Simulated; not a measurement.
# HfSi2, r2SCAN: a self-consistent calculation at fixed positions

Program: an electronic-structure code (development build), plane waves with its own PAW datasets. The cell is a known structure type with other elements put in, at an estimated volume. It was generated, and needn't be a real material.

## Input

Lengths are in Å, energies in eV and positions fractional. Keys for the starting density, mixing and convergence are left out.

```yaml
crystal:
  lattice:
    - [3.609707, 0.0, 0.0]
    - [-1.804853, 3.126098, 0.0]
    - [0.0, 0.0, 4.000567]
  atoms:
    - { symbol: Hf, position: [0.0, 0.0, 0.0] }
    - { symbol: Si, position: [0.3333, 0.6667, 0.5] }
    - { symbol: Si, position: [0.6666, 0.3333, 0.5] }
kpoints:
  mp_grid: { grid: [6, 6, 5], shift: [0.0, 0.0, 0.5] }
magnetization:
  spin_polarized: false
scf:
  occupations: { method: cold, width: 0.0531 }
  lower_state_search: "off"
hamiltonian:
  pseudopotentials: { kind: paw }
  xc: r2scan
basis:
  ecutwfc: 500
```

## Result

- Free energy: -17010.2373 eV per cell, -5670.0791 eV per atom (its zero depends on the PAW datasets)
- Energy extrapolated to zero smearing: -17010.2372 eV per cell
- Valence electrons: 34
- k-points at the start of the run: 39
- Spin: not polarised

Electrons near each atom are the smooth valence density's integral over a sphere (radii in Å: Hf 1.40, Si 1.40). The spheres may overlap, only waves up to 11 Å⁻¹ are summed, and the values aren't ionic charges.

| Atom | Electrons |
|---|---|
| Hf 1 | 24.01 |
| Si 2 | 4.45 |
| Si 3 | 4.45 |

Long-wave Fourier components of the smooth valence density, as the integral over the cell of the density times exp(-iG·r), in electrons:

| h k l | d, Å | Re | Im |
|---|---|---|---|
| 0 0 1 | 4.001 | 16.2 | 0.00 |
| 0 1 0 | 3.126 | 16.6 | 0.00 |
| 1 0 0 | 3.126 | 16.6 | 0.00 |
| 1 -1 0 | 3.126 | 16.6 | 0.00 |
| 0 1 1 | 2.463 | 15.5 | 0.00 |
| 0 1 -1 | 2.463 | 15.5 | 0.00 |
| 1 0 1 | 2.463 | 15.5 | 0.00 |
| 1 0 -1 | 2.463 | 15.5 | 0.00 |
| 1 -1 1 | 2.463 | 15.5 | 0.00 |
| 1 -1 -1 | 2.463 | 15.5 | 0.00 |
| 0 0 2 | 2.000 | 12.2 | 0.00 |
| 1 1 0 | 1.805 | 10.4 | 0.00 |
| 1 -2 0 | 1.805 | 10.4 | 0.00 |
| 2 -1 0 | 1.805 | 10.4 | 0.00 |

This state isn't known to be the ground state.
